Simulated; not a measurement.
# Ni4Hf2, PBE0: a self-consistent calculation at fixed positions

Program: an electronic-structure code (development build), plane waves with its own PAW datasets. The cell is strained, with displaced atoms. It was generated, and needn't be a real material.

## Input

Lengths are in Å, energies in eV and positions fractional. Keys for the starting density, mixing and convergence are left out.

```yaml
crystal:
  lattice:
    - [0.06474, 3.475731, 3.392507]
    - [3.442036, 0.001524, 3.455723]
    - [3.477969, 3.574881, -0.034409]
  atoms:
    - { symbol: Ni, position: [0.60545, 0.615683, 0.644837] }
    - { symbol: Ni, position: [0.119376, 0.625253, 0.631745] }
    - { symbol: Ni, position: [0.608518, 0.594512, 0.148327] }
    - { symbol: Ni, position: [0.649723, 0.124217, 0.597459] }
    - { symbol: Hf, position: [0.985163, 0.020462, 0.995578] }
    - { symbol: Hf, position: [0.257243, 0.229263, 0.258681] }
kpoints:
  mp_grid: { grid: [3, 3, 3], shift: [0, 0, 0] }
magnetization:
  spin_polarized: false
scf:
  occupations: { method: gaussian, width: 0.1179 }
hamiltonian:
  pseudopotentials: { kind: paw }
  xc: pbe0
basis:
  ecutwfc: 420
```

## Result

The hybrid ran on the mesh above. Its free energy and density were then corrected to a 5×5×5 mesh, by adding the change that a PBE run showed between the two meshes.

- Free energy: -54791.4092 eV per cell, -9131.9015 eV per atom (its zero depends on the PAW datasets)
- Valence electrons: 124
- k-points at the start of the run: 14
- Spin: not polarised

Electrons near each atom are the smooth valence density's integral over a sphere (radii in Å: Ni 1.38, Hf 1.40). The spheres may overlap, only waves up to 11 Å⁻¹ are summed, and the values aren't ionic charges.

| Atom | Electrons |
|---|---|
| Ni 1 | 18.05 |
| Ni 2 | 18.08 |
| Ni 3 | 18.09 |
| Ni 4 | 18.09 |
| Hf 5 | 23.94 |
| Hf 6 | 23.94 |

Long-wave Fourier components of the smooth valence density, as its integral over the cell times exp(-iG·r), in electrons:

| h k l | d, Å | Re | Im |
|---|---|---|---|
| 0 0 1 | 4.063 | -4.00 | 0.18 |
| 1 1 1 | 4.011 | -0.74 | -2.59 |
| 0 1 0 | 4.009 | -1.32 | -3.91 |
| 1 0 0 | 3.913 | -2.59 | 2.72 |
| 1 0 1 | 3.522 | 0.92 | 4.22 |
| 1 1 0 | 3.440 | 8.63 | -1.58 |
| 0 1 1 | 3.426 | -4.90 | -3.52 |
| 0 1 -1 | 2.497 | 30.4 | 1.15 |
| 1 1 2 | 2.493 | 29.9 | 2.51 |
| 1 2 1 | 2.439 | 28.6 | 2.55 |
| 2 1 1 | 2.427 | 29.0 | -0.04 |
| 1 -1 0 | 2.421 | 28.8 | 1.88 |
| 1 0 -1 | 2.417 | 28.6 | -3.78 |
| 1 0 2 | 2.147 | 30.9 | 29.7 |

This state isn't known to be the ground state.
